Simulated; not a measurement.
# Ni4Er2, PBE: a self-consistent calculation at fixed positions

Program: an electronic-structure code (development build), plane waves with its own PAW datasets. The cell is a known structure type with other elements put in, then strained and with its atoms displaced. It was generated, and needn't be a real material.

## Input

Lengths are in Å, energies in eV and positions fractional. Keys for the starting density, mixing and convergence are left out.

```yaml
crystal:
  lattice:
    - [-0.011183, 3.605325, 3.585582]
    - [3.574578, -0.008046, 3.582445]
    - [3.570535, 3.598146, -0.004003]
  atoms:
    - { symbol: Ni, position: [0.611462, 0.577367, 0.621686] }
    - { symbol: Ni, position: [0.123743, 0.629718, 0.610402] }
    - { symbol: Ni, position: [0.672406, 0.636414, 0.118692] }
    - { symbol: Ni, position: [0.562229, 0.142635, 0.596369] }
    - { symbol: Er, position: [0.041139, 0.894865, 0.074387] }
    - { symbol: Er, position: [0.222223, 0.178898, 0.308852] }
kpoints:
  mp_grid: { grid: [4, 4, 4], shift: [0.5, 0.0, 0.5] }
magnetization:
  spin_polarized: false
scf:
  occupations: { method: fermi_dirac }
  lower_state_search: "off"
hamiltonian:
  pseudopotentials: { kind: paw }
  xc: pbe
basis:
  ecutwfc: 420
```

## Result

- Free energy: -47531.9626 eV per cell, -7921.9938 eV per atom (its zero depends on the PAW datasets)
- Energy extrapolated to zero smearing: -47531.3648 eV per cell
- Valence electrons: 116
- k-points at the start of the run: 32
- Spin: not polarised

Electrons near each atom are the smooth valence density's integral over a sphere (radii in Å: Ni 1.38, Er 1.40). The spheres may overlap, only waves up to 11 Å⁻¹ are summed, and the values aren't ionic charges.

| Atom | Electrons |
|---|---|
| Ni 1 | 17.75 |
| Ni 2 | 17.86 |
| Ni 3 | 17.78 |
| Ni 4 | 17.73 |
| Er 5 | 20.25 |
| Er 6 | 20.26 |

Long-wave Fourier components of the smooth valence density, as its integral over the cell times exp(-iG·r), in electrons:

| h k l | d, Å | Re | Im |
|---|---|---|---|
| 1 0 0 | 4.154 | -2.59 | -2.81 |
| 0 1 0 | 4.149 | -3.55 | 13.1 |
| 0 0 1 | 4.143 | -15.2 | -5.07 |
| 1 1 1 | 4.136 | -10.2 | -3.15 |
| 1 0 1 | 3.606 | 8.10 | -5.73 |
| 1 1 0 | 3.586 | -1.89 | -1.61 |
| 0 1 1 | 3.578 | 4.75 | 2.59 |
| 1 -1 0 | 2.545 | 21.2 | -25.7 |
| 0 1 -1 | 2.543 | 14.3 | 27.9 |
| 2 1 1 | 2.542 | 18.7 | -3.50 |
| 1 0 -1 | 2.535 | 24.0 | 18.0 |
| 1 1 2 | 2.534 | 22.8 | -0.16 |
| 1 2 1 | 2.530 | 23.1 | -1.24 |
| 2 0 1 | 2.175 | 6.75 | 28.3 |

This state isn't known to be the ground state.
